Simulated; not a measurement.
# BaMo2, a composed functional: a self-consistent calculation at fixed positions

Program: an electronic-structure code (development build), plane waves with its own PAW datasets. The cell is a known structure type with other elements put in, at an estimated volume. It was generated, and needn't be a real material.

## Input

Lengths are in Å, energies in eV and positions fractional. Keys for the starting density, mixing and convergence are left out.

```yaml
crystal:
  lattice:
    - [2.166266, 3.752083, 0.0]
    - [-2.166266, 3.752083, 0.0]
    - [0.0, 0.0, 5.165139]
  atoms:
    - { symbol: Ba, position: [0.0, 0.0, 0.5] }
    - { symbol: Mo, position: [0.6667, 0.6666, 0.89694] }
    - { symbol: Mo, position: [0.3333, 0.3334, 0.10306] }
kpoints:
  mp_grid: { grid: [3, 3, 3], shift: [0, 0, 0] }
magnetization:
  spin_polarized: false
scf:
  occupations: { method: gaussian, width: 0.0115 }
hamiltonian:
  pseudopotentials: { kind: paw }
  xc:
    exchange: pbe
    correlation: pbe
    exx: { coeff: 0.365, omega: 0.248 }
basis:
  ecutwfc: 420
```

## Result

The hybrid ran on the mesh above. Its free energy and density were then corrected to a 5×5×4 mesh, by adding the change that a PBE run showed between the two meshes.

- Free energy: -15868.8899 eV per cell, -5289.6300 eV per atom (its zero depends on the PAW datasets)
- Valence electrons: 38
- k-points at the start of the run: 10
- Spin: not polarised

Electrons near each atom are the smooth valence density's integral over a sphere (radii in Å: Ba 1.40, Mo 1.40). The spheres may overlap, only waves up to 11 Å⁻¹ are summed, and the values aren't ionic charges.

| Atom | Electrons |
|---|---|
| Ba 1 | 7.42 |
| Mo 2 | 12.49 |
| Mo 3 | 12.49 |

Long-wave Fourier components of the smooth valence density, as its integral over the cell times exp(-iG·r), in electrons:

| h k l | d, Å | Re | Im |
|---|---|---|---|
| 0 0 1 | 5.165 | 11.5 | 0.00 |
| 1 0 0 | 3.752 | -4.59 | 0.00 |
| 1 1 0 | 3.752 | -4.59 | 0.00 |
| 0 1 0 | 3.752 | -4.60 | 0.00 |
| 1 0 1 | 3.036 | -17.6 | 0.00 |
| 1 0 -1 | 3.036 | -1.77 | 0.00 |
| 1 1 1 | 3.036 | -1.77 | 0.00 |
| 1 1 -1 | 3.036 | -17.6 | 0.00 |
| 0 1 1 | 3.036 | -17.6 | 0.00 |
| 0 1 -1 | 3.036 | -1.78 | 0.00 |
| 0 0 2 | 2.583 | 6.14 | 0.00 |
| 2 1 0 | 2.166 | 11.4 | 0.00 |
| 1 2 0 | 2.166 | 11.4 | 0.00 |
| 1 -1 0 | 2.166 | 11.4 | 0.00 |

This state isn't known to be the ground state.
